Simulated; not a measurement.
# Mo2InO8Rb, PBE: a self-consistent calculation at fixed positions

Program: an electronic-structure code (development build), plane waves with its own PAW datasets. The cell is strained, with displaced atoms. It was generated, and needn't be a real material.

## Input

Lengths are in Å, energies in eV and positions fractional. Keys for the starting density, mixing and convergence are left out.

```yaml
crystal:
  lattice:
    - [5.929443, -0.003246, -0.000999]
    - [-2.967532, 5.095463, 0.016431]
    - [-0.001309, 0.024107, 7.763945]
  atoms:
    - { symbol: Mo, position: [0.296542, 0.666334, 0.227126] }
    - { symbol: Mo, position: [0.68483, 0.363532, 0.747308] }
    - { symbol: In, position: [0.999038, 0.00867, 0.011017] }
    - { symbol: O, position: [0.299666, 0.672454, 0.498813] }
    - { symbol: O, position: [0.732648, 0.346961, 0.513521] }
    - { symbol: Rb, position: [0.01237, 0.010365, 0.499887] }
    - { symbol: O, position: [0.155522, 0.303423, 0.154681] }
    - { symbol: O, position: [0.661915, 0.842722, 0.16313] }
    - { symbol: O, position: [0.193783, 0.865911, 0.146217] }
    - { symbol: O, position: [0.266527, 0.13137, 0.842524] }
    - { symbol: O, position: [0.854521, 0.712878, 0.79858] }
    - { symbol: O, position: [0.83719, 0.141567, 0.851394] }
kpoints:
  mp_grid: { grid: [4, 4, 3], shift: [0.5, 0.5, 0.5] }
magnetization:
  spin_polarized: false
scf:
  occupations: { method: fermi_dirac }
  lower_state_search: "off"
hamiltonian:
  pseudopotentials: { kind: paw }
  xc: pbe
basis:
  ecutwfc: 420
```

## Result

- Free energy: -23312.9016 eV per cell, -1942.7418 eV per atom (its zero depends on the PAW datasets)
- Energy extrapolated to zero smearing: -23312.9013 eV per cell
- Valence electrons: 98
- k-points at the start of the run: 24
- Spin: not polarised

Electrons near each atom are the smooth valence density's integral over a sphere (radii in Å: Mo 1.40, In 1.40, O 0.95, Rb 1.40). The spheres may overlap, only waves up to 11 Å⁻¹ are summed, and the values aren't ionic charges.

| Atom | Electrons |
|---|---|
| Mo 1 | 13.33 |
| Mo 2 | 12.85 |
| In 3 | 12.44 |
| O 4 | 5.39 |
| O 5 | 5.53 |
| Rb 6 | 7.46 |
| O 7 | 5.72 |
| O 8 | 5.62 |
| O 9 | 5.85 |
| O 10 | 5.60 |
| O 11 | 5.65 |
| O 12 | 5.60 |

Long-wave Fourier components of the smooth valence density, as its integral over the cell times exp(-iG·r), in electrons:

| h k l | d, Å | Re | Im |
|---|---|---|---|
| 0 0 1 | 7.764 | 11.9 | 0.56 |
| 1 -1 0 | 5.127 | 5.10 | 0.55 |
| 1 0 0 | 5.122 | 14.8 | -2.23 |
| 0 1 0 | 5.094 | 9.53 | 0.97 |
| 1 -1 -1 | 4.285 | -9.87 | -0.35 |
| 1 0 1 | 4.281 | -16.6 | -1.68 |
| 1 -1 1 | 4.272 | 37.0 | 6.58 |
| 0 1 1 | 4.271 | 35.2 | -2.17 |
| 1 0 -1 | 4.270 | 34.5 | -4.82 |
| 0 1 -1 | 4.247 | -5.89 | 1.24 |
| 0 0 2 | 3.882 | -6.89 | -6.55 |
| 1 -1 -2 | 3.100 | 4.21 | 1.22 |
| 1 0 2 | 3.098 | 5.47 | -0.38 |
| 0 1 2 | 3.097 | 20.9 | -1.36 |

This state isn't known to be the ground state.
